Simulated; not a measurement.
# Nb4Na2O9, PBE: a self-consistent calculation at fixed positions

Program: an electronic-structure code (development build), plane waves with its own PAW datasets. The cell is a crystal's, with a point defect. It was generated, and needn't be a real material.

## Input

Lengths are in Å, energies in eV and positions fractional. Keys for the starting density, mixing and convergence are left out.

```yaml
crystal:
  lattice:
    - [3.815405, -0.051065, 0.129697]
    - [-0.051065, 4.036977, 0.069341]
    - [0.37723, 0.20168, 11.82721]
  atoms:
    - { symbol: Nb, position: [0.022092, 0.489857, 0.503138] }
    - { symbol: Nb, position: [0.50159, 0.984499, 0.506258] }
    - { symbol: Nb, position: [0.502341, 0.484447, 0.656487] }
    - { symbol: Nb, position: [0.493614, 0.480988, 0.00421] }
    - { symbol: Na, position: [0.996724, 0.990454, 0.16709] }
    - { symbol: Na, position: [0.002282, 0.998347, 0.835045] }
    - { symbol: O, position: [0.985409, 0.009147, 0.497258] }
    - { symbol: O, position: [0.983595, 0.50799, 0.320886] }
    - { symbol: O, position: [0.50377, 0.999163, 0.333628] }
    - { symbol: O, position: [0.996769, 0.503777, 0.682533] }
    - { symbol: O, position: [0.522747, 0.007575, 0.672815] }
    - { symbol: O, position: [0.477719, 0.493797, 0.16511] }
    - { symbol: O, position: [0.495605, 0.495498, 0.837545] }
    - { symbol: O, position: [0.006819, 0.534408, 0.994856] }
    - { symbol: O, position: [0.513467, 0.987896, 0.995931] }
kpoints:
  mp_grid: { grid: [5, 5, 2], shift: [0.5, 0.5, 0.5] }
magnetization:
  spin_polarized: false
scf:
  occupations: { method: fermi_dirac }
  lower_state_search: "off"
hamiltonian:
  pseudopotentials: { kind: paw }
  xc: pbe
basis:
  ecutwfc: 420
```

## Result

- Free energy: -26289.7955 eV per cell, -1752.6530 eV per atom (its zero depends on the PAW datasets)
- Energy extrapolated to zero smearing: -26289.6264 eV per cell
- Valence electrons: 124
- k-points at the start of the run: 25
- Spin: not polarised

Electrons near each atom are the smooth valence density's integral over a sphere (radii in Å: Nb 1.40, Na 1.40, O 0.95). The spheres may overlap, only waves up to 11 Å⁻¹ are summed, and the values aren't ionic charges.

| Atom | Electrons |
|---|---|
| Nb 1 | 12.06 |
| Nb 2 | 12.53 |
| Nb 3 | 12.40 |
| Nb 4 | 12.32 |
| Na 5 | 8.20 |
| Na 6 | 8.23 |
| O 7 | 6.03 |
| O 8 | 5.31 |
| O 9 | 5.39 |
| O 10 | 5.85 |
| O 11 | 5.85 |
| O 12 | 5.52 |
| O 13 | 5.68 |
| O 14 | 5.80 |
| O 15 | 5.71 |

Long-wave Fourier components of the smooth valence density, as its integral over the cell times exp(-iG·r), in electrons:

| h k l | d, Å | Re | Im |
|---|---|---|---|
| 0 0 1 | 11.802 | -9.02 | 10.9 |
| 0 0 2 | 5.901 | 18.1 | -10.1 |
| 0 1 0 | 4.034 | -7.79 | -0.03 |
| 0 0 3 | 3.934 | -0.31 | 3.11 |
| 0 1 1 | 3.859 | -5.60 | -5.81 |
| 1 0 0 | 3.808 | -7.53 | 0.06 |
| 0 1 -1 | 3.776 | -7.91 | 7.67 |
| 1 0 1 | 3.697 | -5.90 | -7.55 |
| 1 0 -1 | 3.556 | -4.73 | 6.05 |
| 0 1 2 | 3.387 | -2.00 | 7.93 |
| 1 0 2 | 3.301 | -3.53 | 6.50 |
| 0 1 -2 | 3.276 | -0.36 | -6.59 |
| 1 0 -2 | 3.107 | -3.28 | -8.28 |
| 0 0 4 | 2.950 | 11.3 | 4.12 |

This state isn't known to be the ground state.
